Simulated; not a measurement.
# EuCl2, PBE +U with spin-orbit coupling: a self-consistent calculation at fixed positions

Program: an electronic-structure code (development build), plane waves with its own PAW datasets. The cell is a known structure type with other elements put in, at an estimated volume. It was generated, and needn't be a real material.

## Input

Lengths are in Å, energies in eV and positions fractional. Keys for the starting density, mixing and convergence are left out.

```yaml
crystal:
  lattice:
    - [0.0, 3.52385804, 3.52385804]
    - [3.52385804, 0.0, 3.52385804]
    - [3.52385804, 3.52385804, 0.0]
  atoms:
    - { symbol: Eu, position: [0.0, 0.0, 0.0] }
    - { symbol: Cl, position: [0.25, 0.25, 0.25] }
    - { symbol: Cl, position: [0.75, 0.75, 0.75] }
kpoints:
  mp_grid: { grid: [5, 5, 5], shift: [0.0, 0.0, 0.0] }
magnetization:
  noncollinear: true
  spin_orbit: true
scf:
  occupations: { method: fermi_dirac, width: 0.0107 }
hamiltonian:
  pseudopotentials: { kind: paw_fr }
  xc: pbe
  hubbard:
    projectors: all-electron-ortho-atomic
    sites: [{ species: Eu, l: f, u_eff: 7.36 }]
basis:
  ecutwfc: 420
```

## Result

- Free energy: -10933.5117 eV per cell, -3644.5039 eV per atom (its zero depends on the PAW datasets)
- Energy extrapolated to zero smearing: -10933.5063 eV per cell
- Valence electrons: 31
- k-points at the start of the run: 63 (the crystal's symmetry wasn't imposed)
- Spin: spinor wavefunctions, with every site's spin moment under 0.01 μB

Electrons near each atom are the smooth valence density's integral over a sphere (radii in Å: Eu 1.40, Cl 1.28). The spheres may overlap, only waves up to 11 Å⁻¹ are summed, and the values aren't ionic charges.

| Atom | Electrons |
|---|---|
| Eu 1 | 14.67 |
| Cl 2 | 6.24 |
| Cl 3 | 6.24 |

Eigenvalues of the Hubbard occupation matrices (spin and orbital together):

- Eu 1 4f: 0.00 0.00 0.00 0.00 0.00 0.00 0.41 0.41 1.00 1.00 1.00 1.00 1.00 1.00

Long-wave Fourier components of the smooth valence density, as the integral over the cell of the density times exp(-iG·r), in electrons:

| h k l | d, Å | Re | Im |
|---|---|---|---|
| 0 0 1 | 4.069 | 12.0 | 0.00 |
| 0 1 0 | 4.069 | 12.0 | 0.00 |
| 1 0 0 | 4.069 | 12.0 | 0.00 |
| 1 1 1 | 4.069 | 12.0 | 0.00 |
| 0 1 1 | 3.524 | 2.36 | 0.00 |
| 1 0 1 | 3.524 | 2.36 | 0.00 |
| 1 1 0 | 3.524 | 2.36 | 0.00 |
| 0 1 -1 | 2.492 | 13.3 | 0.00 |
| 1 0 -1 | 2.492 | 13.3 | 0.00 |
| 1 1 2 | 2.492 | 13.3 | 0.00 |
| 1 2 1 | 2.492 | 13.3 | 0.00 |
| 1 -1 0 | 2.492 | 13.3 | 0.00 |
| 2 1 1 | 2.492 | 13.3 | 0.00 |
| 1 2 2 | 2.125 | 6.63 | 0.00 |

A later search on this cell and these settings reached a state 2759 meV per atom lower, so the state above isn't the ground state.
